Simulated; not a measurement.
# K2Te, HSE06: a self-consistent calculation at fixed positions

Program: an electronic-structure code (development build), plane waves with its own PAW datasets. The cell matches entry 1532221 of the Crystallography Open Database, at 0.956 times its volume per atom.

## Input

Lengths are in Å, energies in eV and positions fractional. Keys for the starting density, mixing and convergence are left out.

```yaml
crystal:
  lattice:
    - [0.0, 4.055655, 4.055655]
    - [4.055655, 0.0, 4.055655]
    - [4.055655, 4.055655, 0.0]
  atoms:
    - { symbol: K, position: [0.25, 0.25, 0.25] }
    - { symbol: K, position: [0.75, 0.75, 0.75] }
    - { symbol: Te, position: [0.0, 0.0, 0.0] }
kpoints:
  mp_grid: { grid: [2, 2, 2], shift: [0, 0, 0] }
magnetization:
  spin_polarized: false
scf:
  occupations: { method: fermi_dirac, width: 0.0164 }
hamiltonian:
  pseudopotentials: { kind: paw }
  xc: hse06
basis:
  ecutwfc: 420
```

## Result

The hybrid ran on the mesh above. Its free energy and density were then corrected to a 4×4×4 mesh, by adding the change that a PBE run showed between the two meshes.

- Free energy: -10065.0894 eV per cell, -3355.0298 eV per atom (its zero depends on the PAW datasets)
- Valence electrons: 34
- k-points at the start of the run: 3
- Spin: not polarised

Electrons near each atom are the smooth valence density's integral over a sphere (radii in Å: K 1.40, Te 1.40). The spheres may overlap, only waves up to 11 Å⁻¹ are summed, and the values aren't ionic charges.

| Atom | Electrons |
|---|---|
| K 1 | 7.83 |
| K 2 | 7.83 |
| Te 3 | 14.18 |

Long-wave Fourier components of the smooth valence density, as its integral over the cell times exp(-iG·r), in electrons:

| h k l | d, Å | Re | Im |
|---|---|---|---|
| 0 0 1 | 4.683 | 12.9 | 0.00 |
| 0 1 0 | 4.683 | 12.9 | 0.00 |
| 1 0 0 | 4.683 | 12.9 | 0.00 |
| 1 1 1 | 4.683 | 12.9 | 0.00 |
| 0 1 1 | 4.056 | -0.70 | 0.00 |
| 1 0 1 | 4.056 | -0.70 | 0.00 |
| 1 1 0 | 4.056 | -0.70 | 0.00 |
| 0 1 -1 | 2.868 | 18.6 | 0.00 |
| 1 0 -1 | 2.868 | 18.6 | 0.00 |
| 1 1 2 | 2.868 | 18.6 | 0.00 |
| 1 2 1 | 2.868 | 18.6 | 0.00 |
| 1 -1 0 | 2.868 | 18.6 | 0.00 |
| 2 1 1 | 2.868 | 18.6 | 0.00 |
| 0 1 2 | 2.446 | 7.52 | 0.00 |

This state isn't known to be the ground state.
